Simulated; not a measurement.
# MnRu, PBE: a self-consistent calculation at fixed positions

Program: an electronic-structure code (development build), plane waves with its own PAW datasets. The cell is a known structure type with other elements put in, then strained and with its atoms displaced. It was generated, and needn't be a real material.

## Input

Lengths are in Å, energies in eV and positions fractional. Keys for the starting density, mixing and convergence are left out.

```yaml
crystal:
  lattice:
    - [2.922471, 0.06387, -0.024291]
    - [0.06387, 2.937495, -0.082007]
    - [-0.024291, -0.082007, 2.923443]
  atoms:
    - { symbol: Mn, position: [0.475775, 0.480027, 0.485867] }
    - { symbol: Ru, position: [0.997022, 0.022698, 0.976279] }
kpoints:
  mp_grid: { grid: [6, 6, 6], shift: [0.0, 0.0, 0.5] }
magnetization:
  spin_polarized: false
scf:
  occupations: { method: fermi_dirac }
  lower_state_search: "off"
hamiltonian:
  pseudopotentials: { kind: paw }
  xc: pbe
basis:
  ecutwfc: 420
```

## Result

- Free energy: -9776.8047 eV per cell, -4888.4023 eV per atom (its zero depends on the PAW datasets)
- Energy extrapolated to zero smearing: -9776.7308 eV per cell
- Valence electrons: 31
- k-points at the start of the run: 108
- Spin: not polarised

Electrons near each atom are the smooth valence density's integral over a sphere (radii in Å: Mn 1.40, Ru 1.40). The spheres may overlap, only waves up to 11 Å⁻¹ are summed, and the values aren't ionic charges.

| Atom | Electrons |
|---|---|
| Mn 1 | 15.10 |
| Ru 2 | 15.45 |

Long-wave Fourier components of the smooth valence density, as its integral over the cell times exp(-iG·r), in electrons:

| h k l | d, Å | Re | Im |
|---|---|---|---|
| 0 1 0 | 2.932 | -0.85 | -2.66 |
| 1 0 0 | 2.920 | -0.73 | -1.39 |
| 0 0 1 | 2.920 | -0.91 | 0.49 |
| 0 1 -1 | 2.129 | 14.0 | -1.53 |
| 1 1 0 | 2.115 | 13.8 | 1.39 |
| 1 0 -1 | 2.080 | 13.8 | -0.30 |
| 1 0 1 | 2.050 | 13.3 | 2.81 |
| 1 -1 0 | 2.026 | 13.3 | 1.14 |
| 0 1 1 | 2.014 | 13.1 | 1.63 |
| 1 1 -1 | 1.756 | -1.97 | -2.42 |
| 1 -1 1 | 1.687 | -2.12 | 0.55 |
| 1 1 1 | 1.673 | -1.58 | -2.05 |
| 1 -1 -1 | 1.643 | -1.98 | 0.42 |
| 0 2 0 | 1.466 | 7.56 | 0.42 |

This state isn't known to be the ground state.
